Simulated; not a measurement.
# Au10Si4, a composed functional: a self-consistent calculation at fixed positions

Program: an electronic-structure code (development build), plane waves with its own PAW datasets. The cell is a known structure type with other elements put in, then strained and with its atoms displaced. It was generated, and needn't be a real material.

## Input

Lengths are in Å, energies in eV and positions fractional. Keys for the starting density, mixing and convergence are left out.

```yaml
crystal:
  lattice:
    - [0.005473, 5.466726, 0.023169]
    - [7.067881, -2.726299, -0.003874]
    - [0.736509, -0.024671, -5.985378]
  atoms:
    - { symbol: Au, position: [0.819402, 0.449727, 0.670622] }
    - { symbol: Au, position: [0.371165, 0.571657, 0.810676] }
    - { symbol: Au, position: [0.200214, 0.520047, 0.317803] }
    - { symbol: Au, position: [0.660373, 0.375156, 0.190587] }
    - { symbol: Au, position: [0.168344, 0.194128, 0.578054] }
    - { symbol: Au, position: [0.033708, 0.810735, 0.91391] }
    - { symbol: Au, position: [0.813256, 0.82116, 0.419521] }
    - { symbol: Au, position: [0.016313, 0.231636, 0.083004] }
    - { symbol: Si, position: [0.426981, 0.211985, 0.893661] }
    - { symbol: Si, position: [0.217574, 0.781957, 0.585897] }
    - { symbol: Si, position: [0.586972, 0.776542, 0.067389] }
    - { symbol: Si, position: [0.774718, 0.190694, 0.456384] }
    - { symbol: Au, position: [0.537668, 0.99069, 0.734919] }
    - { symbol: Au, position: [0.438934, 0.022383, 0.24388] }
kpoints:
  mp_grid: { grid: [4, 3, 3], shift: [0.0, 0.5, 0.0] }
magnetization:
  spin_polarized: false
scf:
  occupations: { method: fermi_dirac }
  lower_state_search: "off"
hamiltonian:
  pseudopotentials: { kind: paw }
  xc: { exchange: { rpw86: 0.24, rpbe: 0.76 }, correlation: pbesol }
basis:
  ecutwfc: 420
```

## Result

- Free energy: -134514.6841 eV per cell, -9608.1917 eV per atom (its zero depends on the PAW datasets)
- Energy extrapolated to zero smearing: -134514.6108 eV per cell
- Valence electrons: 206
- k-points at the start of the run: 19
- Spin: not polarised

Electrons near each atom are the smooth valence density's integral over a sphere (radii in Å: Au 1.40, Si 1.40). The spheres may overlap, only waves up to 11 Å⁻¹ are summed, and the values aren't ionic charges.

| Atom | Electrons |
|---|---|
| Au 1 | 17.98 |
| Au 2 | 18.05 |
| Au 3 | 17.96 |
| Au 4 | 18.20 |
| Au 5 | 18.12 |
| Au 6 | 18.00 |
| Au 7 | 17.91 |
| Au 8 | 17.97 |
| Si 9 | 4.11 |
| Si 10 | 4.30 |
| Si 11 | 3.71 |
| Si 12 | 4.73 |
| Au 13 | 18.54 |
| Au 14 | 18.25 |

Long-wave Fourier components of the smooth valence density, as its integral over the cell times exp(-iG·r), in electrons:

| h k l | d, Å | Re | Im |
|---|---|---|---|
| 0 1 0 | 7.019 | -2.15 | -10.8 |
| 0 0 1 | 5.986 | -4.45 | 0.67 |
| 1 0 0 | 5.099 | 3.87 | -4.93 |
| 1 -1 0 | 5.089 | -10.4 | 2.45 |
| 0 1 1 | 4.854 | -15.6 | -0.17 |
| 0 1 -1 | 4.304 | 12.7 | -0.04 |
| 1 -1 -1 | 3.980 | -7.76 | -5.42 |
| 1 0 1 | 3.953 | 3.38 | -5.76 |
| 1 0 -1 | 3.814 | -3.93 | -4.01 |
| 1 -1 1 | 3.782 | -7.67 | -2.03 |
| 1 1 0 | 3.560 | -13.4 | -1.26 |
| 1 -2 0 | 3.549 | -5.11 | -15.9 |
| 0 2 0 | 3.509 | 11.1 | 12.4 |
| 0 2 1 | 3.201 | -1.59 | 7.62 |

This state isn't known to be the ground state.
